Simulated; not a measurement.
# Ge8Eu4Ca4, r2SCAN: a self-consistent calculation at fixed positions

Program: an electronic-structure code (development build), plane waves with its own PAW datasets. The cell is a known structure type with other elements put in, at an estimated volume. It was generated, and needn't be a real material.

## Input

Lengths are in Å, energies in eV and positions fractional. Keys for the starting density, mixing and convergence are left out.

```yaml
crystal:
  lattice:
    - [8.533362, 0.0, 0.0]
    - [0.0, 4.1993, 0.0]
    - [0.0, 0.0, 11.637018]
  atoms:
    - { symbol: Ge, position: [0.22444, 0.25, 0.06658] }
    - { symbol: Ge, position: [0.27556, 0.75, 0.56658] }
    - { symbol: Ge, position: [0.72444, 0.25, 0.43342] }
    - { symbol: Ge, position: [0.77556, 0.75, 0.93342] }
    - { symbol: Ge, position: [0.16592, 0.25, 0.67761] }
    - { symbol: Ge, position: [0.33408, 0.75, 0.17761] }
    - { symbol: Ge, position: [0.66592, 0.25, 0.82239] }
    - { symbol: Ge, position: [0.83408, 0.75, 0.32239] }
    - { symbol: Eu, position: [0.13576, 0.25, 0.36577] }
    - { symbol: Eu, position: [0.36424, 0.75, 0.86577] }
    - { symbol: Eu, position: [0.63576, 0.25, 0.13423] }
    - { symbol: Eu, position: [0.86424, 0.75, 0.63423] }
    - { symbol: Ca, position: [0.4973, 0.25, 0.613] }
    - { symbol: Ca, position: [0.0027, 0.75, 0.113] }
    - { symbol: Ca, position: [0.9973, 0.25, 0.887] }
    - { symbol: Ca, position: [0.5027, 0.75, 0.387] }
kpoints:
  mp_grid: { grid: [2, 4, 2], shift: [0.0, 0.0, 0.5] }
magnetization:
  spin_polarized: false
scf:
  occupations: { method: fermi_dirac, width: 0.0728 }
  lower_state_search: standard
hamiltonian:
  pseudopotentials: { kind: paw }
  xc: r2scan
basis:
  ecutwfc: 500
```

## Result

- Free energy: -76810.0914 eV per cell, -4800.6307 eV per atom (its zero depends on the PAW datasets)
- Energy extrapolated to zero smearing: -76809.8672 eV per cell
- Valence electrons: 220
- k-points at the start of the run: 8 (the crystal's symmetry wasn't imposed)
- Spin: not polarised

Electrons near each atom are the smooth valence density's integral over a sphere (radii in Å: Ge 1.40, Eu 1.40, Ca 1.40). The spheres may overlap, only waves up to 11 Å⁻¹ are summed, and the values aren't ionic charges.

| Atom | Electrons |
|---|---|
| Ge 1 | 13.01 |
| Ge 2 | 13.01 |
| Ge 3 | 13.01 |
| Ge 4 | 13.01 |
| Ge 5 | 12.96 |
| Ge 6 | 12.96 |
| Ge 7 | 12.96 |
| Ge 8 | 12.96 |
| Eu 9 | 14.59 |
| Eu 10 | 14.59 |
| Eu 11 | 14.59 |
| Eu 12 | 14.59 |
| Ca 13 | 8.55 |
| Ca 14 | 8.55 |
| Ca 15 | 8.55 |
| Ca 16 | 8.55 |

Long-wave Fourier components of the smooth valence density, as its integral over the cell times exp(-iG·r), in electrons:

| h k l | d, Å | Re | Im |
|---|---|---|---|
| 1 0 1 | 6.881 | -3.55 | 0.00 |
| 1 0 -1 | 6.881 | -3.55 | 0.00 |
| 0 0 2 | 5.819 | 1.19 | 0.00 |
| 1 0 2 | 4.807 | -28.9 | 0.00 |
| 1 0 -2 | 4.807 | 28.9 | 0.00 |
| 2 0 0 | 4.267 | -44.0 | 0.00 |
| 2 0 1 | 4.006 | -6.74 | 0.00 |
| 2 0 -1 | 4.006 | 6.74 | 0.00 |
| 0 1 1 | 3.950 | 5.04 | 0.00 |
| 0 1 -1 | 3.950 | -5.04 | 0.00 |
| 1 1 1 | 3.585 | -0.17 | 0.00 |
| 1 1 -1 | 3.585 | -0.17 | 0.00 |
| 1 -1 1 | 3.585 | 0.16 | 0.00 |
| 1 -1 -1 | 3.585 | 0.16 | 0.00 |

This state isn't known to be the ground state.
